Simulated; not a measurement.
# O8Be6Sr2, r2SCAN: a self-consistent calculation at fixed positions

Program: an electronic-structure code (development build), plane waves with its own PAW datasets. The cell is a slab in vacuum. It was generated, and needn't be a real material.

## Input

Lengths are in Å, energies in eV and positions fractional. Keys for the starting density, mixing and convergence are left out.

```yaml
crystal:
  lattice:
    - [4.736992, 0.0, 0.0]
    - [3.666617, -9.788262, 0.0]
    - [0.0, 0.0, 14.895702]
  atoms:
    - { symbol: O, position: [0.282846, 0.109278, 0.219317] }
    - { symbol: O, position: [0.030856, 0.634645, 0.176469] }
    - { symbol: Be, position: [0.872082, 0.954966, 0.073309] }
    - { symbol: Be, position: [0.648783, 0.37212, 0.197672] }
    - { symbol: O, position: [0.544067, 0.950538, 0.072678] }
    - { symbol: O, position: [0.281531, 0.480864, 0.029363] }
    - { symbol: O, position: [0.572279, 0.842087, 0.236006] }
    - { symbol: O, position: [0.311094, 0.371572, 0.199479] }
    - { symbol: O, position: [0.059683, 0.896336, 0.154586] }
    - { symbol: O, position: [0.795555, 0.429541, 0.112456] }
    - { symbol: Sr, position: [0.240995, 0.217962, 0.052133] }
    - { symbol: Sr, position: [0.504891, 0.687995, 0.09128] }
    - { symbol: Be, position: [0.10917, 0.48622, 0.131852] }
    - { symbol: Be, position: [0.942355, 0.786496, 0.221342] }
    - { symbol: Be, position: [0.353868, 0.959684, 0.172599] }
    - { symbol: Be, position: [0.647609, 0.422727, 0.011744] }
kpoints:
  mp_grid: { grid: [4, 2, 1], shift: [0.5, 0.5, 0.0] }
magnetization:
  spin_polarized: false
scf:
  occupations: { method: gaussian, width: 0.033 }
  lower_state_search: "off"
hamiltonian:
  pseudopotentials: { kind: paw }
  xc: r2scan
basis:
  ecutwfc: 500
```

## Result

- Free energy: -12225.8433 eV per cell, -764.1152 eV per atom (its zero depends on the PAW datasets)
- Energy extrapolated to zero smearing: -12225.8401 eV per cell
- Valence electrons: 80
- k-points at the start of the run: 4
- Spin: not polarised

Electrons near each atom are the smooth valence density's integral over a sphere (radii in Å: O 0.95, Be 1.31, Sr 1.40). The spheres may overlap, only waves up to 11 Å⁻¹ are summed, and the values aren't ionic charges.

| Atom | Electrons |
|---|---|
| O 1 | 5.46 |
| O 2 | 5.75 |
| Be 3 | 3.54 |
| Be 4 | 2.64 |
| O 5 | 5.73 |
| O 6 | 5.69 |
| O 7 | 5.68 |
| O 8 | 5.73 |
| O 9 | 5.83 |
| O 10 | 5.81 |
| Sr 11 | 7.99 |
| Sr 12 | 8.00 |
| Be 13 | 4.06 |
| Be 14 | 3.12 |
| Be 15 | 4.00 |
| Be 16 | 2.68 |

Long-wave Fourier components of the smooth valence density, as its integral over the cell times exp(-iG·r), in electrons:

| h k l | d, Å | Re | Im |
|---|---|---|---|
| 0 0 1 | 14.896 | 48.7 | -51.5 |
| 0 1 0 | 9.788 | -3.32 | 3.37 |
| 0 1 1 | 8.180 | -0.33 | -1.42 |
| 0 1 -1 | 8.180 | -11.5 | 0.94 |
| 0 0 2 | 7.448 | -2.90 | -47.9 |
| 0 1 2 | 5.927 | -2.20 | -2.52 |
| 0 1 -2 | 5.927 | -11.6 | -9.31 |
| 0 0 3 | 4.965 | -16.5 | -13.5 |
| 0 2 0 | 4.894 | 4.22 | 9.94 |
| 1 1 0 | 4.709 | -16.8 | -1.87 |
| 0 2 1 | 4.650 | 12.2 | 3.92 |
| 0 2 -1 | 4.650 | -2.64 | 5.75 |
| 1 1 1 | 4.490 | -8.93 | 10.6 |
| 1 1 -1 | 4.490 | -5.92 | -13.4 |

This state isn't known to be the ground state.
